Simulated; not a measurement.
# Mo, PBE: a self-consistent calculation at fixed positions

Program: an electronic-structure code (development build), plane waves with its own PAW datasets. The cell is a known structure type with other elements put in, then strained and with its atoms displaced. It was generated, and needn't be a real material.

## Input

Lengths are in Å, energies in eV and positions fractional. Keys for the starting density, mixing and convergence are left out.

```yaml
crystal:
  lattice:
    - [-1.708635, 1.708602, 1.40955]
    - [1.708112, -1.710566, 1.411298]
    - [1.709495, 1.711426, -1.411932]
  atoms:
    - { symbol: Mo, position: [0.046692, 0.927495, 0.969829] }
kpoints:
  mp_grid: { grid: [8, 8, 7], shift: [0.0, 0.5, 0.5] }
magnetization:
  spin_polarized: false
scf:
  occupations: { method: fermi_dirac }
  lower_state_search: "off"
hamiltonian:
  pseudopotentials: { kind: paw }
  xc: pbe
basis:
  ecutwfc: 420
```

## Result

- Free energy: -4955.7326 eV per cell, -4955.7326 eV per atom (its zero depends on the PAW datasets)
- Energy extrapolated to zero smearing: -4955.7171 eV per cell
- Valence electrons: 14
- k-points at the start of the run: 224
- Spin: not polarised

Electrons near each atom are the smooth valence density's integral over a sphere (radii in Å: Mo 1.40). The spheres may overlap, only waves up to 11 Å⁻¹ are summed, and the values aren't ionic charges.

| Atom | Electrons |
|---|---|
| Mo 1 | 12.75 |

Long-wave Fourier components of the smooth valence density, as its integral over the cell times exp(-iG·r), in electrons:

| h k l | d, Å | Re | Im |
|---|---|---|---|
| 0 0 1 | 2.418 | 5.79 | 1.11 |
| 1 -1 0 | 2.417 | 4.31 | -4.01 |
| 0 1 -1 | 2.178 | 4.80 | 1.31 |
| 1 0 -1 | 2.176 | 4.40 | -2.31 |
| 0 1 0 | 2.175 | 4.46 | 2.19 |
| 1 0 0 | 2.175 | 4.75 | -1.44 |
| 1 -1 1 | 1.710 | 2.65 | -1.66 |
| 1 -1 -1 | 1.709 | 1.84 | -2.52 |
| 1 1 -1 | 1.410 | 1.80 | -0.05 |
| 0 1 -2 | 1.345 | 1.55 | 0.12 |
| 1 -2 1 | 1.345 | 0.82 | -1.32 |
| 1 0 -2 | 1.345 | 1.21 | -0.97 |
| 1 -2 0 | 1.344 | 0.56 | -1.45 |
| 1 0 1 | 1.344 | 1.54 | -0.16 |

This state isn't known to be the ground state.
